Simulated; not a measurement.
# Zn3Ag4, a composed functional: a self-consistent calculation at fixed positions

Program: an electronic-structure code (development build), plane waves with its own PAW datasets. The cell is a crystal's, with a point defect. It was generated, and needn't be a real material.

## Input

Lengths are in Å, energies in eV and positions fractional. Keys for the starting density, mixing and convergence are left out.

```yaml
crystal:
  lattice:
    - [3.119458, -0.036668, -3.151086]
    - [-0.02563, 6.279372, 0.047706]
    - [3.109056, 0.011038, 3.140684]
  atoms:
    - { symbol: Zn, position: [0.007623, 0.014636, 0.960041] }
    - { symbol: Zn, position: [0.518915, 0.007994, 0.429801] }
    - { symbol: Zn, position: [0.493662, 0.450904, 0.538275] }
    - { symbol: Ag, position: [0.97216, 0.259467, 0.497511] }
    - { symbol: Ag, position: [0.006564, 0.755096, 0.48462] }
    - { symbol: Ag, position: [0.485488, 0.225277, 0.98003] }
    - { symbol: Ag, position: [0.527387, 0.722614, 0.017508] }
kpoints:
  mp_grid: { grid: [4, 3, 4], shift: [0.5, 0.5, 0.0] }
magnetization:
  spin_polarized: false
scf:
  occupations: { method: fermi_dirac }
  lower_state_search: "off"
hamiltonian:
  pseudopotentials: { kind: paw }
  xc:
    exchange: { pbe: { weight: 1.0, kappa: 0.51, mu: 0.1177 } }
    correlation: pbe
basis:
  ecutwfc: 420
```

## Result

- Free energy: -39834.3338 eV per cell, -5690.6191 eV per atom (its zero depends on the PAW datasets)
- Energy extrapolated to zero smearing: -39834.2993 eV per cell
- Valence electrons: 112
- k-points at the start of the run: 24
- Spin: not polarised

Electrons near each atom are the smooth valence density's integral over a sphere (radii in Å: Zn 1.40, Ag 1.40). The spheres may overlap, only waves up to 11 Å⁻¹ are summed, and the values aren't ionic charges.

| Atom | Electrons |
|---|---|
| Zn 1 | 11.33 |
| Zn 2 | 11.43 |
| Zn 3 | 11.40 |
| Ag 4 | 18.19 |
| Ag 5 | 18.00 |
| Ag 6 | 18.24 |
| Ag 7 | 18.01 |

Long-wave Fourier components of the smooth valence density, as its integral over the cell times exp(-iG·r), in electrons:

| h k l | d, Å | Re | Im |
|---|---|---|---|
| 0 1 0 | 6.279 | 10.5 | -4.86 |
| 1 0 0 | 4.433 | -9.82 | 3.62 |
| 0 0 1 | 4.419 | -9.15 | -0.90 |
| 1 -1 0 | 3.650 | 9.32 | -2.60 |
| 0 1 1 | 3.622 | 14.4 | -0.90 |
| 0 1 -1 | 3.606 | 4.08 | 5.60 |
| 1 1 0 | 3.594 | 7.83 | 3.02 |
| 1 0 -1 | 3.146 | -27.9 | -3.81 |
| 0 2 0 | 3.139 | -26.4 | -3.43 |
| 1 0 1 | 3.114 | -25.7 | 0.40 |
| 1 -1 -1 | 2.830 | 11.2 | -5.29 |
| 1 -1 1 | 2.799 | 16.0 | 8.42 |
| 1 1 -1 | 2.796 | 3.90 | -12.1 |
| 1 1 1 | 2.781 | 0.72 | 1.32 |

This state isn't known to be the ground state.
